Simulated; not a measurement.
# SrGeO3, PBE0: a self-consistent calculation at fixed positions

Program: an electronic-structure code (development build), plane waves with its own PAW datasets. The cell is strained, with displaced atoms. It was generated, and needn't be a real material.

## Input

Lengths are in Å, energies in eV and positions fractional. Keys for the starting density, mixing and convergence are left out.

```yaml
crystal:
  lattice:
    - [3.810538, 0.016857, 0.025229]
    - [0.016857, 3.830891, -0.021785]
    - [0.025229, -0.021785, 3.802154]
  atoms:
    - { symbol: Sr, position: [0.973788, 0.957234, 0.982017] }
    - { symbol: Ge, position: [0.50705, 0.527586, 0.480711] }
    - { symbol: O, position: [0.005503, 0.47001, 0.512004] }
    - { symbol: O, position: [0.515248, 0.971917, 0.478877] }
    - { symbol: O, position: [0.476904, 0.497949, 0.016326] }
kpoints:
  mp_grid: { grid: [3, 3, 3], shift: [0, 0, 0] }
magnetization:
  spin_polarized: false
scf:
  occupations: { method: fermi_dirac }
hamiltonian:
  pseudopotentials: { kind: paw }
  xc: pbe0
basis:
  ecutwfc: 420
```

## Result

The hybrid ran on the mesh above. Its free energy and density were then corrected to a 5×5×5 mesh, by adding the change that a PBE run showed between the two meshes.

- Free energy: -9547.4834 eV per cell, -1909.4967 eV per atom (its zero depends on the PAW datasets)
- Valence electrons: 42
- k-points at the start of the run: 14
- Spin: not polarised

Electrons near each atom are the smooth valence density's integral over a sphere (radii in Å: Sr 1.40, Ge 1.40, O 0.95). The spheres may overlap, only waves up to 11 Å⁻¹ are summed, and the values aren't ionic charges.

| Atom | Electrons |
|---|---|
| Sr 1 | 8.12 |
| Ge 2 | 14.66 |
| O 3 | 5.80 |
| O 4 | 5.89 |
| O 5 | 5.85 |

Long-wave Fourier components of the smooth valence density, as its integral over the cell times exp(-iG·r), in electrons:

| h k l | d, Å | Re | Im |
|---|---|---|---|
| 0 1 0 | 3.831 | -9.80 | 3.32 |
| 1 0 0 | 3.810 | -9.74 | 1.02 |
| 0 0 1 | 3.802 | -9.67 | -1.44 |
| 0 1 -1 | 2.714 | 8.16 | -1.59 |
| 1 1 0 | 2.713 | 8.15 | -0.59 |
| 1 0 1 | 2.709 | 8.57 | 2.27 |
| 1 -1 0 | 2.689 | 8.80 | 3.41 |
| 0 1 1 | 2.683 | 8.53 | 0.58 |
| 1 0 -1 | 2.673 | 8.53 | -3.45 |
| 1 -1 1 | 2.214 | 5.58 | -3.40 |
| 1 1 1 | 2.210 | 5.01 | 3.49 |
| 1 1 -1 | 2.207 | 5.57 | 5.09 |
| 1 -1 -1 | 2.178 | 4.80 | -1.73 |
| 0 2 0 | 1.915 | 16.6 | 0.74 |

This state isn't known to be the ground state.
